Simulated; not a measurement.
# Se2LuHg, a composed functional: a self-consistent calculation at fixed positions

Program: an electronic-structure code (development build), plane waves with its own PAW datasets. The cell is a known structure type with other elements put in, then strained and with its atoms displaced. It was generated, and needn't be a real material.

## Input

Lengths are in Å, energies in eV and positions fractional. Keys for the starting density, mixing and convergence are left out.

```yaml
crystal:
  lattice:
    - [3.996059, 0.004397, 0.003197]
    - [-1.994222, 3.43974, -0.012648]
    - [0.003555, -2.318945, 7.626287]
  atoms:
    - { symbol: Se, position: [0.253986, 0.503828, 0.698831] }
    - { symbol: Se, position: [0.760642, 0.491876, 0.297243] }
    - { symbol: Lu, position: [0.538681, 0.025044, 0.500056] }
    - { symbol: Hg, position: [0.009848, 0.0036, 0.0135] }
kpoints:
  mp_grid: { grid: [5, 6, 3], shift: [0.0, 0.5, 0.0] }
magnetization:
  spin_polarized: false
scf:
  occupations: { method: fermi_dirac, width: 0.0117 }
  lower_state_search: "off"
hamiltonian:
  pseudopotentials: { kind: paw }
  xc: { exchange: rpw86, correlation: lda }
basis:
  ecutwfc: 420
```

## Result

- Free energy: -39960.7711 eV per cell, -9990.1928 eV per atom (its zero depends on the PAW datasets)
- Energy extrapolated to zero smearing: -39960.7704 eV per cell
- Valence electrons: 77
- k-points at the start of the run: 45
- Spin: not polarised

Electrons near each atom are the smooth valence density's integral over a sphere (radii in Å: Se 1.40, Lu 1.40, Hg 1.40). The spheres may overlap, only waves up to 11 Å⁻¹ are summed, and the values aren't ionic charges.

| Atom | Electrons |
|---|---|
| Se 1 | 15.14 |
| Se 2 | 15.15 |
| Lu 3 | 22.95 |
| Hg 4 | 18.46 |

Long-wave Fourier components of the smooth valence density, as its integral over the cell times exp(-iG·r), in electrons:

| h k l | d, Å | Re | Im |
|---|---|---|---|
| 0 0 1 | 7.619 | -13.9 | -1.65 |
| 0 0 2 | 3.809 | 13.5 | -3.00 |
| 1 0 0 | 3.419 | -3.56 | 3.55 |
| 1 -1 0 | 3.412 | -5.90 | 1.12 |
| 0 1 -1 | 3.407 | 3.70 | 3.75 |
| 1 0 -1 | 3.313 | 8.81 | -2.76 |
| 1 -1 1 | 3.309 | 9.76 | -2.21 |
| 0 1 0 | 3.290 | 8.09 | -3.46 |
| 1 0 1 | 2.957 | 49.3 | -6.60 |
| 0 1 -2 | 2.957 | 46.2 | -1.04 |
| 1 -1 -1 | 2.949 | 50.3 | -2.40 |
| 1 -1 2 | 2.761 | 8.15 | -1.45 |
| 1 0 -2 | 2.761 | 7.41 | 4.36 |
| 0 1 1 | 2.741 | 1.04 | 1.48 |

This state isn't known to be the ground state.
